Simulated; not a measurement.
# CrCo, PBE: a self-consistent calculation at fixed positions

Program: an electronic-structure code (development build), plane waves with its own PAW datasets. The cell is a known structure type with other elements put in, at an estimated volume. It was generated, and needn't be a real material.

## Input

Lengths are in Å, energies in eV and positions fractional. Keys for the starting density, mixing and convergence are left out.

```yaml
crystal:
  lattice:
    - [2.93258215, 0.0, 0.0]
    - [0.0, 2.93258215, 0.0]
    - [0.0, 0.0, 2.93258215]
  atoms:
    - { symbol: Cr, position: [0.0, 0.0, 0.0], spin: 1.81, spin_axis: [-0.7074, -0.51678, 0.48221] }
    - { symbol: Co, position: [0.5, 0.5, 0.5], spin: 1.81, spin_axis: [0.20791, -0.80418, -0.55684] }
kpoints:
  mp_grid: { grid: [6, 6, 6], shift: [0.5, 0.5, 0.5] }
magnetization:
  noncollinear: true
  spin_orbit: false
scf:
  occupations: { method: fermi_dirac }
hamiltonian:
  pseudopotentials: { kind: paw }
  xc: pbe
basis:
  ecutwfc: 420
```

## Result

The moments were held by a constraint that the input above leaves out: spin_locking {"lock_directions": true}.

- Free energy: -8503.3507 eV per cell, -4251.6753 eV per atom (its zero depends on the PAW datasets)
- Energy extrapolated to zero smearing: -8503.3096 eV per cell
- Valence electrons: 31
- k-points at the start of the run: 10
- Spin: spinor wavefunctions
- Total spin moment of the cell: about (-1.2, -2.1, 0.3) μB

Electrons near each atom are the smooth valence density's integral over a sphere (radii in Å: Cr 1.40, Co 1.39). The spheres may overlap, only waves up to 11 Å⁻¹ are summed, and the values aren't ionic charges. The spin moments are the program's own, under a smooth weight round each atom that overlaps its neighbours', so an atom can show some of a neighbour's spin and they needn't add up to the total.

| Atom | Electrons | Spin moment (x, y, z), μB |
|---|---|---|
| Cr 1 | 13.63 | -1.30, -0.96, 0.88 |
| Co 2 | 16.87 | 0.21, -1.08, -0.68 |

Long-wave Fourier components of the smooth valence density, as the integral over the cell of the density times exp(-iG·r), in electrons:

| h k l | d, Å | Re | Im |
|---|---|---|---|
| 0 0 1 | 2.933 | -3.22 | 0.00 |
| 0 1 0 | 2.933 | -3.22 | 0.00 |
| 1 0 0 | 2.933 | -3.22 | 0.00 |
| 0 1 1 | 2.074 | 16.6 | 0.00 |
| 0 1 -1 | 2.074 | 16.6 | 0.00 |
| 1 0 1 | 2.074 | 16.6 | 0.00 |
| 1 0 -1 | 2.074 | 16.6 | 0.00 |
| 1 1 0 | 2.074 | 16.6 | 0.00 |
| 1 -1 0 | 2.074 | 16.6 | 0.00 |
| 1 1 1 | 1.693 | -2.73 | 0.00 |
| 1 1 -1 | 1.693 | -2.73 | 0.00 |
| 1 -1 1 | 1.693 | -2.73 | 0.00 |
| 1 -1 -1 | 1.693 | -2.73 | 0.00 |
| 0 0 2 | 1.466 | 11.2 | 0.00 |
